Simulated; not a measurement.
# Eu2Pt2Ge6, PBE: a self-consistent calculation at fixed positions

Program: an electronic-structure code (development build), plane waves with its own PAW datasets. The cell is strained, with displaced atoms. It was generated, and needn't be a real material.

## Input

Lengths are in Å, energies in eV and positions fractional. Keys for the starting density, mixing and convergence are left out.

```yaml
crystal:
  lattice:
    - [-2.259929, 2.235435, 5.056538]
    - [4.475953, 0.009136, -0.023527]
    - [2.2782, 6.695442, -5.043615]
  atoms:
    - { symbol: Eu, position: [0.993567, 0.990424, 0.993276], spin: 7.0 }
    - { symbol: Eu, position: [0.501815, 0.00562, 0.497939], spin: -7.0 }
    - { symbol: Pt, position: [0.463078, 0.647365, 0.170902], spin: 0.0 }
    - { symbol: Pt, position: [0.971336, 0.668015, 0.669493], spin: 0.0 }
    - { symbol: Ge, position: [0.110402, 0.408062, 0.298395], spin: 0.0 }
    - { symbol: Ge, position: [0.597188, 0.391047, 0.797582], spin: 0.0 }
    - { symbol: Ge, position: [0.125293, 0.253135, 0.622931], spin: 0.0 }
    - { symbol: Ge, position: [0.625286, 0.249618, 0.121208], spin: 0.0 }
    - { symbol: Ge, position: [0.378188, 0.740557, 0.872568], spin: 0.0 }
    - { symbol: Ge, position: [0.898387, 0.759152, 0.373189], spin: 0.0 }
kpoints:
  mp_grid: { grid: [4, 5, 3], shift: [0.5, 0.5, 0.5] }
magnetization:
  spin_polarized: true
scf:
  occupations: { method: fermi_dirac }
hamiltonian:
  pseudopotentials: { kind: paw }
  xc: pbe
basis:
  ecutwfc: 420
```

## Result

- Free energy: -68355.4180 eV per cell, -6835.5418 eV per atom (its zero depends on the PAW datasets)
- Energy extrapolated to zero smearing: -68355.3171 eV per cell
- Valence electrons: 154
- k-points at the start of the run: 30
- Spin: collinear
- Total spin moment of the cell: about 0.0 μB

Electrons near each atom are the smooth valence density's integral over a sphere (radii in Å: Eu 1.40, Pt 1.40, Ge 1.40). The spheres may overlap, only waves up to 11 Å⁻¹ are summed, and the values aren't ionic charges. The spin moments are the program's own, from other spheres that don't overlap.

| Atom | Electrons | Spin moment, μB |
|---|---|---|
| Eu 1 | 14.73 | 6.74 |
| Eu 2 | 14.73 | -6.73 |
| Pt 3 | 17.20 | 0.00 |
| Pt 4 | 17.24 | 0.00 |
| Ge 5 | 13.12 | 0.00 |
| Ge 6 | 13.06 | 0.00 |
| Ge 7 | 13.17 | 0.00 |
| Ge 8 | 13.10 | 0.00 |
| Ge 9 | 13.15 | 0.00 |
| Ge 10 | 13.11 | 0.00 |

Long-wave Fourier components of the smooth valence density, as its integral over the cell times exp(-iG·r), in electrons:

| h k l | d, Å | Re | Im |
|---|---|---|---|
| 0 0 1 | 8.157 | -0.15 | 0.54 |
| 1 0 0 | 5.378 | 0.53 | -2.05 |
| 1 0 -1 | 5.041 | -21.4 | -3.50 |
| 1 -1 -1 | 4.107 | -9.99 | 7.71 |
| 1 0 1 | 4.087 | -13.7 | 8.80 |
| 0 0 2 | 4.079 | -8.74 | -8.85 |
| 0 1 0 | 4.075 | -9.01 | 9.76 |
| 1 -1 0 | 3.927 | 0.46 | -0.88 |
| 0 1 1 | 3.925 | -0.98 | 1.43 |
| 1 0 -2 | 3.672 | -0.47 | 0.70 |
| 1 -1 -2 | 3.455 | -0.33 | -0.41 |
| 0 1 -1 | 3.418 | -1.22 | -0.90 |
| 0 1 2 | 3.168 | 23.0 | 1.09 |
| 1 -1 1 | 3.155 | 22.8 | 4.13 |

This state isn't known to be the ground state.
